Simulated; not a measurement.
# N2F6H6Ga2, PBE: a self-consistent calculation at fixed positions

Program: an electronic-structure code (development build), plane waves with its own PAW datasets. The cell is strained, with displaced atoms. It was generated, and needn't be a real material.

## Input

Lengths are in Å, energies in eV and positions fractional. Keys for the starting density, mixing and convergence are left out.

```yaml
crystal:
  lattice:
    - [-5.702526, -0.092848, -0.092552]
    - [-0.092848, -5.41254, -0.03793]
    - [0.130257, 2.740627, 5.031219]
  atoms:
    - { symbol: "N", position: [0.769791, 0.342534, 0.1823] }
    - { symbol: "N", position: [0.236309, 0.844288, 0.180957] }
    - { symbol: F, position: [0.72485, 0.955181, 0.415038] }
    - { symbol: F, position: [0.275159, 0.461382, 0.418105] }
    - { symbol: F, position: [0.506599, 0.401724, 0.817879] }
    - { symbol: F, position: [0.495955, 0.910556, 0.814897] }
    - { symbol: H, position: [0.72112, 0.55093, 0.270291] }
    - { symbol: H, position: [0.283072, 0.728539, 0.275388] }
    - { symbol: H, position: [0.283202, 0.04582, 0.273203] }
    - { symbol: H, position: [0.714009, 0.220452, 0.268085] }
    - { symbol: Ga, position: [0.745766, 0.151126, 0.805576] }
    - { symbol: Ga, position: [0.252515, 0.653563, 0.801642] }
    - { symbol: H, position: [0.935714, 0.36467, 0.230053] }
    - { symbol: H, position: [0.062334, 0.865898, 0.233129] }
    - { symbol: F, position: [0.00551, 0.39112, 0.776553] }
    - { symbol: F, position: [0.995673, 0.890643, 0.775265] }
kpoints:
  mp_grid: { grid: [3, 4, 4], shift: [0.5, 0.0, 0.0] }
magnetization:
  spin_polarized: false
scf:
  occupations: { method: fermi_dirac, width: 0.0783 }
  lower_state_search: "off"
hamiltonian:
  pseudopotentials: { kind: paw }
  xc: pbe
basis:
  ecutwfc: 420
```

## Result

- Free energy: -13286.9266 eV per cell, -830.4329 eV per atom (its zero depends on the PAW datasets)
- Energy extrapolated to zero smearing: -13286.9266 eV per cell
- Valence electrons: 84
- k-points at the start of the run: 26
- Spin: not polarised

Electrons near each atom are the smooth valence density's integral over a sphere (radii in Å: N 1.02, F 0.96, H 0.66, Ga 1.40). The spheres may overlap, only waves up to 11 Å⁻¹ are summed, and the values aren't ionic charges.

| Atom | Electrons |
|---|---|
| N 1 | 5.59 |
| N 2 | 5.56 |
| F 3 | 6.69 |
| F 4 | 6.69 |
| F 5 | 6.76 |
| F 6 | 6.74 |
| H 7 | 0.93 |
| H 8 | 0.92 |
| H 9 | 0.99 |
| H 10 | 0.86 |
| Ga 11 | 12.91 |
| Ga 12 | 12.76 |
| H 13 | 1.06 |
| H 14 | 0.93 |
| F 15 | 6.73 |
| F 16 | 6.75 |

Long-wave Fourier components of the smooth valence density, as its integral over the cell times exp(-iG·r), in electrons:

| h k l | d, Å | Re | Im |
|---|---|---|---|
| 1 0 0 | 5.698 | -0.81 | 0.06 |
| 0 0 1 | 5.010 | 6.76 | 26.2 |
| 0 1 -1 | 4.787 | 0.06 | -0.75 |
| 0 1 0 | 4.735 | 0.33 | 0.04 |
| 1 0 -1 | 3.825 | -1.03 | 0.29 |
| 1 1 -1 | 3.749 | 21.3 | -17.2 |
| 1 0 1 | 3.703 | -0.72 | 0.37 |
| 1 1 0 | 3.666 | 20.3 | 17.1 |
| 1 -1 0 | 3.618 | -20.9 | 16.7 |
| 1 -1 1 | 3.587 | -20.2 | -17.6 |
| 0 1 -2 | 2.859 | -0.69 | -0.38 |
| 2 0 0 | 2.849 | -14.0 | -0.17 |
| 0 1 1 | 2.825 | 0.38 | -0.37 |
| 0 2 -1 | 2.705 | -13.4 | 0.21 |

This state isn't known to be the ground state.
